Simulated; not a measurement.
# Ge4Cl4Se4, PBE: a self-consistent calculation at fixed positions

Program: an electronic-structure code (development build), plane waves with its own PAW datasets. The cell is a known structure type with other elements put in, then strained and with its atoms displaced. It was generated, and needn't be a real material.

## Input

Lengths are in Å, energies in eV and positions fractional. Keys for the starting density, mixing and convergence are left out.

```yaml
crystal:
  lattice:
    - [5.723071, 0.004426, -0.000813]
    - [0.010941, 14.425921, 0.035417]
    - [-0.000567, 0.009994, 4.007338]
  atoms:
    - { symbol: Ge, position: [0.99891, 0.321925, 0.999014] }
    - { symbol: Ge, position: [0.989829, 0.695454, 0.997484] }
    - { symbol: Ge, position: [0.533818, 0.187769, 0.513576] }
    - { symbol: Ge, position: [0.4917, 0.819481, 0.532707] }
    - { symbol: Cl, position: [0.269022, 0.420237, 0.003334] }
    - { symbol: Cl, position: [0.721799, 0.567431, 0.003569] }
    - { symbol: Cl, position: [0.780257, 0.076623, 0.492504] }
    - { symbol: Cl, position: [0.241602, 0.931918, 0.496972] }
    - { symbol: Se, position: [0.27071, 0.155774, 0.00844] }
    - { symbol: Se, position: [0.762998, 0.841179, 0.012714] }
    - { symbol: Se, position: [0.752404, 0.340813, 0.495915] }
    - { symbol: Se, position: [0.247586, 0.661427, 0.487913] }
kpoints:
  mp_grid: { grid: [3, 2, 5], shift: [0.0, 0.0, 0.0] }
magnetization:
  spin_polarized: false
scf:
  occupations: { method: fermi_dirac }
  lower_state_search: "off"
hamiltonian:
  pseudopotentials: { kind: paw }
  xc: pbe
basis:
  ecutwfc: 420
```

## Result

- Free energy: -43377.7285 eV per cell, -3614.8107 eV per atom (its zero depends on the PAW datasets)
- Energy extrapolated to zero smearing: -43377.5782 eV per cell
- Valence electrons: 148
- k-points at the start of the run: 16
- Spin: not polarised

Electrons near each atom are the smooth valence density's integral over a sphere (radii in Å: Ge 1.40, Cl 1.28, Se 1.40). The spheres may overlap, only waves up to 11 Å⁻¹ are summed, and the values aren't ionic charges.

| Atom | Electrons |
|---|---|
| Ge 1 | 13.02 |
| Ge 2 | 12.77 |
| Ge 3 | 12.97 |
| Ge 4 | 12.90 |
| Cl 5 | 6.27 |
| Cl 6 | 6.14 |
| Cl 7 | 6.24 |
| Cl 8 | 6.23 |
| Se 9 | 14.88 |
| Se 10 | 15.00 |
| Se 11 | 15.02 |
| Se 12 | 14.92 |

Long-wave Fourier components of the smooth valence density, as its integral over the cell times exp(-iG·r), in electrons:

| h k l | d, Å | Re | Im |
|---|---|---|---|
| 0 1 0 | 14.426 | 0.96 | -0.17 |
| 0 2 0 | 7.213 | -44.3 | 2.81 |
| 1 0 0 | 5.723 | -0.31 | 2.74 |
| 1 1 0 | 5.322 | -14.2 | 2.07 |
| 1 -1 0 | 5.317 | -19.3 | -2.82 |
| 0 3 0 | 4.809 | -0.20 | -3.64 |
| 1 2 0 | 4.487 | -30.0 | 1.12 |
| 1 -2 0 | 4.480 | 28.4 | -4.99 |
| 0 0 1 | 4.007 | 0.28 | -0.08 |
| 0 1 1 | 3.866 | -6.90 | 1.56 |
| 0 1 -1 | 3.856 | -5.91 | -0.18 |
| 1 3 0 | 3.684 | 38.4 | -7.61 |
| 1 -3 0 | 3.679 | 42.4 | 1.86 |
| 0 4 0 | 3.606 | -38.2 | -0.28 |

This state isn't known to be the ground state.
